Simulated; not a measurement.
# Sc4Li4N4, PBE: a self-consistent calculation at fixed positions

Program: an electronic-structure code (development build), plane waves with its own PAW datasets. The cell is a known structure type with other elements put in, then strained and with its atoms displaced. It was generated, and needn't be a real material.

## Input

Lengths are in Å, energies in eV and positions fractional. Keys for the starting density, mixing and convergence are left out.

```yaml
crystal:
  lattice:
    - [7.281913, 0.012582, -0.040078]
    - [0.006164, 3.560943, 0.006285]
    - [-0.028073, 0.008986, 5.070986]
  atoms:
    - { symbol: Sc, position: [0.151402, 0.223654, 0.029216] }
    - { symbol: Sc, position: [0.359305, 0.74707, 0.509219] }
    - { symbol: Sc, position: [0.638078, 0.247633, 0.480336] }
    - { symbol: Sc, position: [0.853158, 0.761364, 0.006903] }
    - { symbol: Li, position: [0.085826, 0.23406, 0.528052] }
    - { symbol: Li, position: [0.403336, 0.73616, 0.026748] }
    - { symbol: Li, position: [0.582496, 0.226431, 0.944147] }
    - { symbol: Li, position: [0.897185, 0.747357, 0.458103] }
    - { symbol: "N", position: [0.370182, 0.236769, 0.277904] }
    - { symbol: "N", position: [0.121695, 0.754662, 0.774892] }
    - { symbol: "N", position: [0.867501, 0.241809, 0.232978] }
    - { symbol: "N", position: [0.620916, 0.742645, 0.718548] }
kpoints:
  mp_grid: { grid: [3, 5, 4], shift: [0.5, 0.5, 0.5] }
magnetization:
  spin_polarized: false
scf:
  occupations: { method: fermi_dirac }
  lower_state_search: "off"
hamiltonian:
  pseudopotentials: { kind: paw }
  xc: pbe
basis:
  ecutwfc: 420
```

## Result

- Free energy: -10907.4049 eV per cell, -908.9504 eV per atom (its zero depends on the PAW datasets)
- Energy extrapolated to zero smearing: -10907.3331 eV per cell
- Valence electrons: 76
- k-points at the start of the run: 30
- Spin: not polarised

Electrons near each atom are the smooth valence density's integral over a sphere (radii in Å: Sc 1.40, Li 1.40, N 1.02). The spheres may overlap, only waves up to 11 Å⁻¹ are summed, and the values aren't ionic charges.

| Atom | Electrons |
|---|---|
| Sc 1 | 10.17 |
| Sc 2 | 10.18 |
| Sc 3 | 10.22 |
| Sc 4 | 10.10 |
| Li 5 | 3.30 |
| Li 6 | 3.32 |
| Li 7 | 3.35 |
| Li 8 | 3.42 |
| N 9 | 4.96 |
| N 10 | 4.84 |
| N 11 | 4.93 |
| N 12 | 4.90 |

Long-wave Fourier components of the smooth valence density, as its integral over the cell times exp(-iG·r), in electrons:

| h k l | d, Å | Re | Im |
|---|---|---|---|
| 1 0 0 | 7.282 | -1.11 | -0.21 |
| 0 0 1 | 5.071 | -0.64 | -2.42 |
| 1 0 -1 | 4.183 | 14.0 | 0.74 |
| 1 0 1 | 4.140 | 14.5 | -1.65 |
| 2 0 0 | 3.641 | -3.88 | 0.32 |
| 0 1 0 | 3.561 | 2.47 | 0.15 |
| 1 1 0 | 3.203 | 0.64 | -0.21 |
| 1 -1 0 | 3.195 | 1.58 | -0.81 |
| 2 0 -1 | 2.973 | -14.6 | -1.39 |
| 2 0 1 | 2.942 | 11.8 | 1.81 |
| 0 1 1 | 2.919 | -12.2 | -0.23 |
| 0 1 -1 | 2.909 | 15.0 | 0.91 |
| 1 -1 -1 | 2.713 | 13.8 | 0.20 |
| 1 1 -1 | 2.710 | -12.5 | -0.77 |

This state isn't known to be the ground state.
